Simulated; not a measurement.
# TiF3Yb, r2SCAN: a self-consistent calculation at fixed positions

Program: an electronic-structure code (development build), plane waves with its own PAW datasets. The cell is a known structure type with other elements put in, at an estimated volume. It was generated, and needn't be a real material.

## Input

Lengths are in Å, energies in eV and positions fractional. Keys for the starting density, mixing and convergence are left out.

```yaml
crystal:
  lattice:
    - [3.867323, 0.0, 0.0]
    - [0.0, 3.867323, 0.0]
    - [0.0, 0.0, 3.867323]
  atoms:
    - { symbol: Ti, position: [0.5, 0.5, 0.5] }
    - { symbol: F, position: [0.5, 0.5, 0.0] }
    - { symbol: F, position: [0.0, 0.5, 0.5] }
    - { symbol: F, position: [0.5, 0.0, 0.5] }
    - { symbol: Yb, position: [0.0, 0.0, 0.0] }
kpoints:
  mp_grid: { grid: [5, 5, 5], shift: [0.5, 0.5, 0.5] }
magnetization:
  spin_polarized: false
scf:
  occupations: { method: gaussian, width: 0.0644 }
  lower_state_search: standard
hamiltonian:
  pseudopotentials: { kind: paw }
  xc: r2scan
basis:
  ecutwfc: 500
```

## Result

- Free energy: -18741.7884 eV per cell, -3748.3577 eV per atom (its zero depends on the PAW datasets)
- Energy extrapolated to zero smearing: -18741.7821 eV per cell
- Valence electrons: 57
- k-points at the start of the run: 10
- Spin: not polarised

Electrons near each atom are the smooth valence density's integral over a sphere (radii in Å: Ti 1.40, F 0.96, Yb 1.40). The spheres may overlap, only waves up to 11 Å⁻¹ are summed, and the values aren't ionic charges.

| Atom | Electrons |
|---|---|
| Ti 1 | 12.36 |
| F 2 | 6.84 |
| F 3 | 6.84 |
| F 4 | 6.84 |
| Yb 5 | 22.18 |

Long-wave Fourier components of the smooth valence density, as its integral over the cell times exp(-iG·r), in electrons:

| h k l | d, Å | Re | Im |
|---|---|---|---|
| 0 0 1 | 3.867 | 3.98 | 0.00 |
| 0 1 0 | 3.867 | 3.98 | 0.00 |
| 1 0 0 | 3.867 | 3.98 | 0.00 |
| 0 1 1 | 2.735 | 17.4 | 0.00 |
| 0 1 -1 | 2.735 | 17.4 | 0.00 |
| 1 0 1 | 2.735 | 17.4 | 0.00 |
| 1 0 -1 | 2.735 | 17.4 | 0.00 |
| 1 1 0 | 2.735 | 17.4 | 0.00 |
| 1 -1 0 | 2.735 | 17.4 | 0.00 |
| 1 1 1 | 2.233 | 21.1 | 0.00 |
| 1 1 -1 | 2.233 | 21.1 | 0.00 |
| 1 -1 1 | 2.233 | 21.1 | 0.00 |
| 1 -1 -1 | 2.233 | 21.1 | 0.00 |
| 0 0 2 | 1.934 | 27.9 | 0.00 |

This state isn't known to be the ground state.
